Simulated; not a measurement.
# Gd4Mn2, r2SCAN: a self-consistent calculation at fixed positions

Program: an electronic-structure code (development build), plane waves with its own PAW datasets. The cell is a known structure type with other elements put in, at an estimated volume. It was generated, and needn't be a real material.

## Input

Lengths are in Å, energies in eV and positions fractional. Keys for the starting density, mixing and convergence are left out.

```yaml
crystal:
  lattice:
    - [2.589311, 4.484815, 0.0]
    - [-2.589311, 4.484815, 0.0]
    - [0.0, 0.0, 6.471582]
  atoms:
    - { symbol: Gd, position: [0.3333, 0.3334, 0.75] }
    - { symbol: Gd, position: [0.6666, 0.6667, 0.25] }
    - { symbol: Mn, position: [0.3333, 0.3334, 0.25] }
    - { symbol: Mn, position: [0.6666, 0.6667, 0.75] }
    - { symbol: Gd, position: [0.0, 0.0, 0.0] }
    - { symbol: Gd, position: [0.0, 0.0, 0.5] }
kpoints:
  mp_grid: { grid: [4, 4, 3], shift: [0.0, 0.0, 0.0] }
magnetization:
  spin_polarized: false
scf:
  occupations: { method: fermi_dirac }
  lower_state_search: standard
hamiltonian:
  pseudopotentials: { kind: paw }
  xc: r2scan
basis:
  ecutwfc: 500
```

## Result

- Free energy: -45156.2520 eV per cell, -7526.0420 eV per atom (its zero depends on the PAW datasets)
- Energy extrapolated to zero smearing: -45155.9097 eV per cell
- Valence electrons: 102
- k-points at the start of the run: 26 (the crystal's symmetry wasn't imposed)
- Spin: not polarised

Electrons near each atom are the smooth valence density's integral over a sphere (radii in Å: Gd 1.40, Mn 1.40). The spheres may overlap, only waves up to 11 Å⁻¹ are summed, and the values aren't ionic charges.

| Atom | Electrons |
|---|---|
| Gd 1 | 15.91 |
| Gd 2 | 15.91 |
| Mn 3 | 14.21 |
| Mn 4 | 14.21 |
| Gd 5 | 15.91 |
| Gd 6 | 15.91 |

Long-wave Fourier components of the smooth valence density, as its integral over the cell times exp(-iG·r), in electrons:

| h k l | d, Å | Re | Im |
|---|---|---|---|
| 0 1 0 | 4.485 | 1.05 | 0.01 |
| 1 0 0 | 4.485 | 1.05 | -0.01 |
| 1 1 0 | 4.485 | 1.06 | 0.00 |
| 0 1 1 | 3.686 | 1.01 | 0.00 |
| 0 1 -1 | 3.686 | -1.01 | 0.00 |
| 1 0 1 | 3.686 | 1.01 | 0.00 |
| 1 0 -1 | 3.686 | -1.01 | 0.00 |
| 1 1 1 | 3.686 | -1.01 | 0.00 |
| 1 1 -1 | 3.686 | 1.01 | 0.00 |
| 0 0 2 | 3.236 | -21.7 | 0.00 |
| 0 1 2 | 2.624 | 37.3 | -0.01 |
| 0 1 -2 | 2.624 | 37.3 | -0.01 |
| 1 0 2 | 2.624 | 37.3 | 0.01 |
| 1 0 -2 | 2.624 | 37.3 | 0.01 |

This state isn't known to be the ground state.
